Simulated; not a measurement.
# LaS2Rb, r2SCAN: a self-consistent calculation at fixed positions

Program: an electronic-structure code (development build), plane waves with its own PAW datasets. The cell matches entry 4030785 of the Crystallography Open Database, at 1.004 times its volume per atom.

## Input

Lengths are in Å, energies in eV and positions fractional. Keys for the starting density, mixing and convergence are left out.

```yaml
crystal:
  lattice:
    - [4.301535, 0.0, 0.0]
    - [-2.150768, 3.725244, 0.0]
    - [-2.150768, 1.241748, 7.653178]
  atoms:
    - { symbol: La, position: [0.5, 0.5, 0.5] }
    - { symbol: S, position: [0.2337, 0.7663, 0.7011] }
    - { symbol: S, position: [0.7663, 0.2337, 0.2989] }
    - { symbol: Rb, position: [0.0, 0.0, 0.0] }
kpoints:
  mp_grid: { grid: [5, 5, 3], shift: [0.0, 0.0, 0.0] }
magnetization:
  spin_polarized: false
scf:
  occupations: { method: tetrahedron }
  lower_state_search: "off"
hamiltonian:
  pseudopotentials: { kind: paw }
  xc: r2scan
basis:
  ecutwfc: 500
```

## Result

- Free energy: -11363.0364 eV per cell, -2840.7591 eV per atom (its zero depends on the PAW datasets)
- Valence electrons: 32
- k-points at the start of the run: 24
- Spin: not polarised

Electrons near each atom are the smooth valence density's integral over a sphere (radii in Å: La 1.40, S 1.32, Rb 1.40). The spheres may overlap, only waves up to 11 Å⁻¹ are summed, and the values aren't ionic charges.

| Atom | Electrons |
|---|---|
| La 1 | 8.12 |
| S 2 | 5.37 |
| S 3 | 5.37 |
| Rb 4 | 7.47 |

Long-wave Fourier components of the smooth valence density, as its integral over the cell times exp(-iG·r), in electrons:

| h k l | d, Å | Re | Im |
|---|---|---|---|
| 0 0 1 | 7.653 | -4.64 | 0.00 |
| 0 0 2 | 3.827 | 4.77 | 0.00 |
| 1 0 0 | 3.677 | 0.69 | 0.00 |
| 1 -1 -1 | 3.677 | 0.69 | 0.00 |
| 0 1 0 | 3.677 | 0.69 | 0.00 |
| 1 0 -1 | 3.543 | 3.31 | 0.00 |
| 0 1 1 | 3.543 | 3.31 | 0.00 |
| 1 -1 0 | 3.543 | 3.31 | 0.00 |
| 1 0 1 | 3.125 | 14.0 | 0.00 |
| 1 -1 -2 | 3.125 | 14.0 | 0.00 |
| 0 1 -1 | 3.125 | 14.0 | 0.00 |
| 0 1 2 | 2.893 | 2.71 | 0.00 |
| 1 0 -2 | 2.893 | 2.71 | 0.00 |
| 1 -1 1 | 2.893 | 2.71 | 0.00 |

This state isn't known to be the ground state.
